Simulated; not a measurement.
# Cl2Ti, PBE: a self-consistent calculation at fixed positions

Program: an electronic-structure code (development build), plane waves with its own PAW datasets. The cell is a known structure type with other elements put in, at an estimated volume. It was generated, and needn't be a real material.

## Input

Lengths are in Å, energies in eV and positions fractional. Keys for the starting density, mixing and convergence are left out.

```yaml
crystal:
  lattice:
    - [3.516294, 0.0, 0.0]
    - [-1.758147, 3.045203, 0.0]
    - [0.0, 0.0, 6.290377]
  atoms:
    - { symbol: Cl, position: [0.3333, 0.6667, 0.25] }
    - { symbol: Cl, position: [0.6667, 0.3333, 0.75] }
    - { symbol: Ti, position: [0.0, 0.0, 0.0] }
kpoints:
  mp_grid: { grid: [6, 6, 3], shift: [0.0, 0.0, 0.0] }
magnetization:
  spin_polarized: false
scf:
  occupations: { method: fermi_dirac, width: 0.0654 }
  lower_state_search: "off"
hamiltonian:
  pseudopotentials: { kind: paw }
  xc: pbe
basis:
  ecutwfc: 420
```

## Result

- Free energy: -4662.7474 eV per cell, -1554.2491 eV per atom (its zero depends on the PAW datasets)
- Energy extrapolated to zero smearing: -4662.7259 eV per cell
- Valence electrons: 26
- k-points at the start of the run: 34
- Spin: not polarised

Electrons near each atom are the smooth valence density's integral over a sphere (radii in Å: Cl 1.28, Ti 1.40). The spheres may overlap, only waves up to 11 Å⁻¹ are summed, and the values aren't ionic charges.

| Atom | Electrons |
|---|---|
| Cl 1 | 6.24 |
| Cl 2 | 6.24 |
| Ti 3 | 10.72 |

Long-wave Fourier components of the smooth valence density, as its integral over the cell times exp(-iG·r), in electrons:

| h k l | d, Å | Re | Im |
|---|---|---|---|
| 0 0 1 | 6.290 | 10.4 | 0.00 |
| 0 0 2 | 3.145 | 0.10 | 0.00 |
| 1 0 0 | 3.045 | 3.80 | 0.00 |
| 0 1 0 | 3.045 | 3.80 | 0.00 |
| 1 -1 0 | 3.045 | 3.80 | 0.00 |
| 0 1 1 | 2.741 | 12.0 | 0.00 |
| 0 1 -1 | 2.741 | 1.49 | 0.00 |
| 1 0 1 | 2.741 | 1.49 | 0.00 |
| 1 0 -1 | 2.741 | 12.0 | 0.00 |
| 1 -1 1 | 2.741 | 12.0 | 0.00 |
| 1 -1 -1 | 2.741 | 1.49 | 0.00 |
| 0 1 2 | 2.188 | 7.32 | 0.00 |
| 0 1 -2 | 2.188 | 7.21 | 0.00 |
| 1 0 2 | 2.188 | 7.21 | 0.00 |

This state isn't known to be the ground state.
